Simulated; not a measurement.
# Os4Lu2Si4, PBE: a self-consistent calculation at fixed positions

Program: an electronic-structure code (development build), plane waves with its own PAW datasets. The cell is strained, with displaced atoms. It was generated, and needn't be a real material.

## Input

Lengths are in Å, energies in eV and positions fractional. Keys for the starting density, mixing and convergence are left out.

```yaml
crystal:
  lattice:
    - [-2.146178, 6.419901, 4.960012]
    - [4.127864, -0.073444, 0.02403]
    - [1.99929, 1.99719, -4.838899]
  atoms:
    - { symbol: Os, position: [0.393662, 0.274509, 0.82065] }
    - { symbol: Os, position: [0.85671, 0.266712, 0.374712] }
    - { symbol: Os, position: [0.130174, 0.748507, 0.63943] }
    - { symbol: Os, position: [0.633653, 0.796584, 0.182651] }
    - { symbol: Lu, position: [0.020369, 0.074864, 0.96909] }
    - { symbol: Lu, position: [0.508017, 0.059412, 0.467437] }
    - { symbol: Si, position: [0.157865, 0.382425, 0.410593] }
    - { symbol: Si, position: [0.702912, 0.363171, 0.008677] }
    - { symbol: Si, position: [0.338479, 0.607818, 0.094353] }
    - { symbol: Si, position: [0.843882, 0.730907, 0.58601] }
kpoints:
  mp_grid: { grid: [3, 5, 4], shift: [0.0, 0.5, 0.0] }
magnetization:
  spin_polarized: false
scf:
  occupations: { method: fermi_dirac }
  lower_state_search: "off"
hamiltonian:
  pseudopotentials: { kind: paw }
  xc: pbe
basis:
  ecutwfc: 420
```

## Result

- Free energy: -77548.1001 eV per cell, -7754.8100 eV per atom (its zero depends on the PAW datasets)
- Energy extrapolated to zero smearing: -77548.0155 eV per cell
- Valence electrons: 130
- k-points at the start of the run: 31
- Spin: not polarised

Electrons near each atom are the smooth valence density's integral over a sphere (radii in Å: Os 1.40, Lu 1.40, Si 1.40). The spheres may overlap, only waves up to 11 Å⁻¹ are summed, and the values aren't ionic charges.

| Atom | Electrons |
|---|---|
| Os 1 | 14.88 |
| Os 2 | 15.66 |
| Os 3 | 15.10 |
| Os 4 | 15.37 |
| Lu 5 | 22.88 |
| Lu 6 | 22.93 |
| Si 7 | 3.95 |
| Si 8 | 4.82 |
| Si 9 | 3.79 |
| Si 10 | 4.48 |

Long-wave Fourier components of the smooth valence density, as its integral over the cell times exp(-iG·r), in electrons:

| h k l | d, Å | Re | Im |
|---|---|---|---|
| 1 0 0 | 7.807 | -1.40 | 1.16 |
| 0 0 1 | 5.075 | -6.26 | -1.18 |
| 1 0 -1 | 4.879 | -9.64 | -12.6 |
| 2 0 0 | 3.904 | 32.6 | -6.81 |
| 1 0 1 | 3.822 | 42.9 | 4.63 |
| 0 1 0 | 3.817 | 31.3 | -15.8 |
| 1 -1 -1 | 3.783 | 25.3 | 2.62 |
| 1 -1 0 | 3.688 | -3.29 | 1.58 |
| 2 0 -1 | 3.581 | 5.20 | -7.79 |
| 0 1 1 | 3.576 | 2.14 | -4.82 |
| 2 -1 -1 | 3.256 | 10.5 | 0.60 |
| 1 1 0 | 3.218 | -1.13 | 2.44 |
| 2 -1 0 | 2.999 | 1.55 | 4.96 |
| 1 1 1 | 2.894 | 2.12 | -5.59 |

This state isn't known to be the ground state.
